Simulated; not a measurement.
# Cu2Si2Gd2, a composed functional: a self-consistent calculation at fixed positions

Program: an electronic-structure code (development build), plane waves with its own PAW datasets. The cell is a known structure type with other elements put in, at an estimated volume. It was generated, and needn't be a real material.

## Input

Lengths are in Å, energies in eV and positions fractional. Keys for the starting density, mixing and convergence are left out.

```yaml
crystal:
  lattice:
    - [4.20797, 0.0, 0.0]
    - [-2.103985, 3.644212, 0.0]
    - [0.0, 0.0, 7.481174]
  atoms:
    - { symbol: Cu, position: [0.3333, 0.6667, 0.25], spin: 1.0 }
    - { symbol: Cu, position: [0.6666, 0.3333, 0.75], spin: 1.0 }
    - { symbol: Si, position: [0.3333, 0.6667, 0.75] }
    - { symbol: Si, position: [0.6666, 0.3333, 0.25] }
    - { symbol: Gd, position: [0.0, 0.0, 0.0], spin: 7.0 }
    - { symbol: Gd, position: [0.0, 0.0, 0.5], spin: 7.0 }
kpoints:
  mp_grid: { grid: [3, 3, 1], shift: [0, 0, 0] }
magnetization:
  spin_polarized: true
scf:
  occupations: { method: fermi_dirac }
hamiltonian:
  pseudopotentials: { kind: paw }
  xc:
    exchange: hjs_pbesol
    correlation: pbesol
    exx: { coeff: 0.282, omega: 0.165 }
basis:
  ecutwfc: 420
```

## Result

The hybrid ran on the mesh above. Its free energy and density were then corrected to a 5×5×3 mesh, by adding the change that a PBEsol run showed between the two meshes.

- Free energy: -32981.0048 eV per cell, -5496.8341 eV per atom (its zero depends on the PAW datasets)
- Valence electrons: 82
- k-points at the start of the run: 4
- Spin: collinear
- Total spin moment of the cell: about 14.2 μB

Electrons near each atom are the smooth valence density's integral over a sphere (radii in Å: Cu 1.40, Si 1.40, Gd 1.40). The spheres may overlap, only waves up to 11 Å⁻¹ are summed, and the values aren't ionic charges. The spin moments are the program's own, from other spheres that don't overlap.

| Atom | Electrons | Spin moment, μB |
|---|---|---|
| Cu 1 | 18.78 | 0.03 |
| Cu 2 | 18.78 | 0.03 |
| Si 3 | 3.46 | -0.04 |
| Si 4 | 3.46 | -0.04 |
| Gd 5 | 15.67 | 7.15 |
| Gd 6 | 15.67 | 7.15 |

Long-wave Fourier components of the smooth valence density, as its integral over the cell times exp(-iG·r), in electrons:

| h k l | d, Å | Re | Im |
|---|---|---|---|
| 0 0 2 | 3.741 | -11.0 | 0.00 |
| 0 1 0 | 3.644 | 6.48 | 0.00 |
| 1 0 0 | 3.644 | 6.46 | -0.01 |
| 1 -1 0 | 3.644 | 6.46 | -0.01 |
| 0 1 1 | 3.276 | 23.9 | 0.00 |
| 0 1 -1 | 3.276 | -23.9 | 0.00 |
| 1 0 1 | 3.276 | -23.9 | -0.01 |
| 1 0 -1 | 3.276 | 23.9 | 0.01 |
| 1 -1 1 | 3.276 | 23.9 | 0.01 |
| 1 -1 -1 | 3.276 | -23.9 | -0.01 |
| 0 1 2 | 2.610 | 32.4 | 0.00 |
| 0 1 -2 | 2.610 | 32.4 | 0.00 |
| 1 0 2 | 2.610 | 32.4 | 0.00 |
| 1 0 -2 | 2.610 | 32.4 | 0.00 |

This state isn't known to be the ground state.
